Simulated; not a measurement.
# ReBr5K2, r2SCAN: a self-consistent calculation at fixed positions

Program: an electronic-structure code (development build), plane waves with its own PAW datasets. The cell is a crystal's, with a point defect. It was generated, and needn't be a real material.

## Input

Lengths are in Å, energies in eV and positions fractional. Keys for the starting density, mixing and convergence are left out.

```yaml
crystal:
  lattice:
    - [-0.097996, 5.169558, 5.186944]
    - [5.201282, -0.136078, 5.225027]
    - [5.225419, 5.231777, -0.160215]
  atoms:
    - { symbol: Re, position: [0.006015, 0.002595, 0.998412] }
    - { symbol: Br, position: [0.756952, 0.232754, 0.237778] }
    - { symbol: Br, position: [0.24272, 0.758556, 0.234014] }
    - { symbol: Br, position: [0.240518, 0.763162, 0.756847] }
    - { symbol: Br, position: [0.756481, 0.238256, 0.754352] }
    - { symbol: Br, position: [0.235826, 0.238026, 0.764271] }
    - { symbol: K, position: [0.258884, 0.257567, 0.233714] }
    - { symbol: K, position: [0.753111, 0.755538, 0.741488] }
kpoints:
  mp_grid: { grid: [3, 3, 3], shift: [0.0, 0.5, 0.5] }
magnetization:
  spin_polarized: false
scf:
  occupations: { method: fermi_dirac }
  lower_state_search: "off"
hamiltonian:
  pseudopotentials: { kind: paw }
  xc: r2scan
basis:
  ecutwfc: 500
```

## Result

- Free energy: -27937.1041 eV per cell, -3492.1380 eV per atom (its zero depends on the PAW datasets)
- Energy extrapolated to zero smearing: -27936.9498 eV per cell
- Valence electrons: 68
- k-points at the start of the run: 14
- Spin: not polarised

Electrons near each atom are the smooth valence density's integral over a sphere (radii in Å: Re 1.40, Br 1.40, K 1.40). The spheres may overlap, only waves up to 11 Å⁻¹ are summed, and the values aren't ionic charges.

| Atom | Electrons |
|---|---|
| Re 1 | 13.51 |
| Br 2 | 6.15 |
| Br 3 | 6.14 |
| Br 4 | 6.13 |
| Br 5 | 6.11 |
| Br 6 | 6.14 |
| K 7 | 7.77 |
| K 8 | 7.77 |

Long-wave Fourier components of the smooth valence density, as its integral over the cell times exp(-iG·r), in electrons:

| h k l | d, Å | Re | Im |
|---|---|---|---|
| 0 0 1 | 6.181 | 15.0 | 6.09 |
| 0 1 0 | 6.144 | 14.9 | -6.03 |
| 1 0 0 | 6.086 | 14.0 | -6.26 |
| 1 1 1 | 5.936 | 14.6 | -6.19 |
| 1 1 0 | 5.282 | 14.2 | -0.10 |
| 1 0 1 | 5.266 | 3.19 | -1.05 |
| 0 1 1 | 5.261 | 3.29 | -0.50 |
| 0 1 -1 | 3.802 | 18.0 | -2.28 |
| 1 0 -1 | 3.772 | 17.9 | -2.89 |
| 1 -1 0 | 3.749 | 9.78 | -0.01 |
| 1 1 2 | 3.695 | 9.79 | -0.59 |
| 1 2 1 | 3.684 | 17.8 | -1.73 |
| 2 1 1 | 3.661 | 17.6 | -2.06 |
| 1 1 -1 | 3.233 | 8.21 | 2.74 |

This state isn't known to be the ground state.
